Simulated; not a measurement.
# Tb4Tl2, r2SCAN: a self-consistent calculation at fixed positions

Program: an electronic-structure code (development build), plane waves with its own PAW datasets. The cell matches entry 1540876 of the Crystallography Open Database, at 1.014 times its volume per atom.

## Input

Lengths are in Å, energies in eV and positions fractional. Keys for the starting density, mixing and convergence are left out.

```yaml
crystal:
  lattice:
    - [5.38617745, 0.0, 0.0]
    - [-2.69308872, 4.66456829, 0.0]
    - [0.0, 0.0, 6.6930437]
  atoms:
    - { symbol: Tb, position: [0.3333, 0.6667, 0.75], spin: 6.0 }
    - { symbol: Tb, position: [0.6666, 0.3333, 0.25], spin: 6.0 }
    - { symbol: Tl, position: [0.3333, 0.6667, 0.25] }
    - { symbol: Tl, position: [0.6666, 0.3333, 0.75] }
    - { symbol: Tb, position: [0.0, 0.0, 0.0], spin: 6.0 }
    - { symbol: Tb, position: [0.0, 0.0, 0.5], spin: 6.0 }
kpoints:
  mp_grid: { grid: [4, 4, 3], shift: [0.0, 0.0, 0.5] }
magnetization:
  spin_polarized: true
scf:
  occupations: { method: fermi_dirac }
hamiltonian:
  pseudopotentials: { kind: paw }
  xc: r2scan
basis:
  ecutwfc: 500
```

## Result

- Free energy: -62747.3024 eV per cell, -10457.8837 eV per atom (its zero depends on the PAW datasets)
- Energy extrapolated to zero smearing: -62747.1912 eV per cell
- Valence electrons: 102
- k-points at the start of the run: 14
- Spin: collinear
- Total spin moment of the cell: about 25.9 μB

Electrons near each atom are the smooth valence density's integral over a sphere (radii in Å: Tb 1.40, Tl 1.40). The spheres may overlap, only waves up to 11 Å⁻¹ are summed, and the values aren't ionic charges. The spin moments are the program's own, from other spheres that don't overlap.

| Atom | Electrons | Spin moment, μB |
|---|---|---|
| Tb 1 | 16.71 | 6.15 |
| Tb 2 | 16.71 | 6.15 |
| Tl 3 | 11.48 | -0.09 |
| Tl 4 | 11.48 | -0.09 |
| Tb 5 | 16.72 | 6.37 |
| Tb 6 | 16.72 | 6.37 |

Long-wave Fourier components of the smooth valence density, as its integral over the cell times exp(-iG·r), in electrons:

| h k l | d, Å | Re | Im |
|---|---|---|---|
| 0 1 0 | 4.665 | 5.02 | 0.00 |
| 1 -1 0 | 4.665 | 5.00 | -0.01 |
| 1 0 0 | 4.665 | 5.00 | -0.01 |
| 0 1 1 | 3.827 | -8.25 | 0.00 |
| 0 1 -1 | 3.827 | 8.25 | 0.00 |
| 1 0 1 | 3.827 | 8.25 | 0.00 |
| 1 0 -1 | 3.827 | -8.25 | 0.00 |
| 1 -1 1 | 3.827 | -8.25 | 0.00 |
| 1 -1 -1 | 3.827 | 8.25 | 0.00 |
| 0 0 2 | 3.346 | -15.6 | 0.00 |
| 0 1 2 | 2.719 | 37.8 | 0.00 |
| 0 1 -2 | 2.719 | 37.8 | 0.00 |
| 1 0 2 | 2.719 | 37.8 | 0.01 |
| 1 0 -2 | 2.719 | 37.8 | 0.01 |

This state isn't known to be the ground state. An open f shell has many self-consistent states, and a run often ends in a higher one.
